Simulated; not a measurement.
# Si2Pt2Th, r2SCAN: a self-consistent calculation at fixed positions

Program: an electronic-structure code (development build), plane waves with its own PAW datasets. The cell is strained, with displaced atoms. It was generated, and needn't be a real material.

## Input

Lengths are in Å, energies in eV and positions fractional. Keys for the starting density, mixing and convergence are left out.

```yaml
crystal:
  lattice:
    - [-0.012897, 4.321132, 0.015505]
    - [4.299625, -0.012897, -0.003089]
    - [2.146916, 2.136291, -4.971738]
  atoms:
    - { symbol: Si, position: [0.378666, 0.360742, 0.257514] }
    - { symbol: Si, position: [0.615682, 0.603267, 0.730559] }
    - { symbol: Pt, position: [0.709216, 0.240604, 0.531652] }
    - { symbol: Pt, position: [0.222902, 0.736348, 0.484786] }
    - { symbol: Th, position: [0.984972, 0.997141, 0.016621] }
kpoints:
  mp_grid: { grid: [5, 5, 4], shift: [0.0, 0.0, 0.0] }
magnetization:
  spin_polarized: false
scf:
  occupations: { method: cold, width: 0.1527 }
  lower_state_search: "off"
hamiltonian:
  pseudopotentials: { kind: paw }
  xc: r2scan
basis:
  ecutwfc: 500
```

## Result

- Free energy: -39601.1763 eV per cell, -7920.2353 eV per atom (its zero depends on the PAW datasets)
- Energy extrapolated to zero smearing: -39601.1774 eV per cell
- Valence electrons: 56
- k-points at the start of the run: 51
- Spin: not polarised

Electrons near each atom are the smooth valence density's integral over a sphere (radii in Å: Si 1.40, Pt 1.40, Th 1.40). The spheres may overlap, only waves up to 11 Å⁻¹ are summed, and the values aren't ionic charges.

| Atom | Electrons |
|---|---|
| Si 1 | 3.69 |
| Si 2 | 3.90 |
| Pt 3 | 17.34 |
| Pt 4 | 17.30 |
| Th 5 | 8.45 |

Long-wave Fourier components of the smooth valence density, as its integral over the cell times exp(-iG·r), in electrons:

| h k l | d, Å | Re | Im |
|---|---|---|---|
| 0 0 1 | 4.978 | -22.2 | 0.70 |
| 1 0 0 | 3.974 | 1.93 | 0.26 |
| 1 0 1 | 3.953 | 0.80 | -0.65 |
| 0 1 1 | 3.949 | 7.81 | -0.81 |
| 0 1 0 | 3.945 | 2.79 | -0.26 |
| 1 -1 0 | 3.057 | -15.9 | -3.10 |
| 1 1 1 | 3.039 | -15.4 | -4.72 |
| 1 0 -1 | 2.641 | 7.21 | 1.49 |
| 0 1 2 | 2.629 | -2.06 | -0.13 |
| 0 1 -1 | 2.625 | 1.11 | 0.08 |
| 1 0 2 | 2.623 | 8.50 | 0.32 |
| 1 -1 -1 | 2.612 | 20.7 | 4.07 |
| 1 1 0 | 2.598 | 20.7 | 5.59 |
| 1 -1 1 | 2.598 | 21.1 | 1.64 |

This state isn't known to be the ground state.
